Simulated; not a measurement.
# Sr2In4As4, PBE: a self-consistent calculation at fixed positions

Program: an electronic-structure code (development build), plane waves with its own PAW datasets. The cell is a known structure type with other elements put in, then strained and with its atoms displaced. It was generated, and needn't be a real material.

## Input

Lengths are in Å, energies in eV and positions fractional. Keys for the starting density, mixing and convergence are left out.

```yaml
crystal:
  lattice:
    - [2.191951, 3.770453, -0.111543]
    - [-2.06462, 3.696938, -0.10753]
    - [-0.017455, -0.550225, 18.90119]
  atoms:
    - { symbol: Sr, position: [0.01948, 0.958613, 0.49719] }
    - { symbol: Sr, position: [0.950274, 0.999335, 0.992165] }
    - { symbol: In, position: [0.625174, 0.698647, 0.320409] }
    - { symbol: In, position: [0.31095, 0.341971, 0.821036] }
    - { symbol: In, position: [0.652168, 0.673719, 0.166769] }
    - { symbol: In, position: [0.336842, 0.308691, 0.666446] }
    - { symbol: As, position: [0.332947, 0.359847, 0.397274] }
    - { symbol: As, position: [0.665573, 0.680088, 0.895812] }
    - { symbol: As, position: [0.355848, 0.323466, 0.111097] }
    - { symbol: As, position: [0.679645, 0.667578, 0.606643] }
kpoints:
  mp_grid: { grid: [5, 5, 1], shift: [0.5, 0.5, 0.0] }
magnetization:
  spin_polarized: false
scf:
  occupations: { method: fermi_dirac, width: 0.0554 }
  lower_state_search: "off"
hamiltonian:
  pseudopotentials: { kind: paw }
  xc: pbe
basis:
  ecutwfc: 420
```

## Result

- Free energy: -48909.7391 eV per cell, -4890.9739 eV per atom (its zero depends on the PAW datasets)
- Energy extrapolated to zero smearing: -48909.7381 eV per cell
- Valence electrons: 132
- k-points at the start of the run: 13
- Spin: not polarised

Electrons near each atom are the smooth valence density's integral over a sphere (radii in Å: Sr 1.40, In 1.40, As 1.40). The spheres may overlap, only waves up to 11 Å⁻¹ are summed, and the values aren't ionic charges.

| Atom | Electrons |
|---|---|
| Sr 1 | 8.06 |
| Sr 2 | 8.05 |
| In 3 | 11.34 |
| In 4 | 11.35 |
| In 5 | 11.47 |
| In 6 | 11.45 |
| As 7 | 14.07 |
| As 8 | 14.09 |
| As 9 | 14.12 |
| As 10 | 14.12 |

Long-wave Fourier components of the smooth valence density, as the integral over the cell of the density times exp(-iG·r), in electrons:

| h k l | d, Å | Re | Im |
|---|---|---|---|
| 0 0 1 | 18.877 | -0.34 | 0.05 |
| 0 0 2 | 9.438 | 3.93 | -1.37 |
| 0 0 3 | 6.292 | -1.47 | 1.31 |
| 0 0 4 | 4.719 | -45.3 | 2.69 |
| 0 0 5 | 3.775 | 0.31 | 1.73 |
| 1 0 0 | 3.751 | -31.8 | 0.13 |
| 1 1 0 | 3.727 | -29.5 | 3.37 |
| 1 0 -1 | 3.700 | -2.45 | -0.26 |
| 1 1 -1 | 3.698 | 1.34 | 3.69 |
| 1 0 1 | 3.658 | 0.71 | 9.00 |
| 0 1 0 | 3.642 | -26.5 | 3.28 |
| 1 1 1 | 3.617 | -2.54 | -5.06 |
| 0 1 -1 | 3.595 | -2.33 | -0.88 |
| 0 1 1 | 3.557 | 5.00 | -0.25 |

This state isn't known to be the ground state.
